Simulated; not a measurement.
# HfC, PBE: a self-consistent calculation at fixed positions

Program: an electronic-structure code (development build), plane waves with its own PAW datasets. The cell is strained, with displaced atoms. It was generated, and needn't be a real material.

## Input

Lengths are in Å, energies in eV and positions fractional. Keys for the starting density, mixing and convergence are left out.

```yaml
crystal:
  lattice:
    - [0.006157, 2.257647, 2.277867]
    - [2.274517, -0.004895, 2.288918]
    - [2.234167, 2.228348, 0.035456]
  atoms:
    - { symbol: Hf, position: [0.023895, 0.930284, 0.982877] }
    - { symbol: C, position: [0.47259, 0.485787, 0.592255] }
kpoints:
  mp_grid: { grid: [7, 7, 7], shift: [0.5, 0.0, 0.0] }
magnetization:
  spin_polarized: false
scf:
  occupations: { method: fermi_dirac }
  lower_state_search: "off"
hamiltonian:
  pseudopotentials: { kind: paw }
  xc: pbe
basis:
  ecutwfc: 420
```

## Result

- Free energy: -15972.9393 eV per cell, -7986.4697 eV per atom (its zero depends on the PAW datasets)
- Energy extrapolated to zero smearing: -15972.9368 eV per cell
- Valence electrons: 30
- k-points at the start of the run: 172
- Spin: not polarised

Electrons near each atom are the smooth valence density's integral over a sphere (radii in Å: Hf 1.40, C 1.06). The spheres may overlap, only waves up to 11 Å⁻¹ are summed, and the values aren't ionic charges.

| Atom | Electrons |
|---|---|
| Hf 1 | 24.77 |
| C 2 | 4.21 |

Long-wave Fourier components of the smooth valence density, as its integral over the cell times exp(-iG·r), in electrons:

| h k l | d, Å | Re | Im |
|---|---|---|---|
| 0 1 0 | 2.624 | 12.2 | 6.54 |
| 1 1 1 | 2.616 | 12.6 | 6.78 |
| 1 0 0 | 2.607 | 13.5 | -2.72 |
| 0 0 1 | 2.562 | 13.8 | 2.81 |
| 1 1 0 | 2.265 | 15.0 | 4.39 |
| 0 1 1 | 2.251 | 13.2 | 6.28 |
| 1 0 1 | 2.245 | 15.3 | -1.27 |
| 1 2 1 | 1.613 | 6.60 | 6.41 |
| 2 1 1 | 1.603 | 9.20 | 2.05 |
| 1 -1 0 | 1.602 | 7.89 | -4.78 |
| 0 1 -1 | 1.586 | 8.67 | 3.19 |
| 1 0 -1 | 1.580 | 8.70 | -1.76 |
| 1 1 2 | 1.577 | 7.85 | 3.64 |
| 2 2 1 | 1.374 | 4.77 | 4.14 |

This state isn't known to be the ground state.
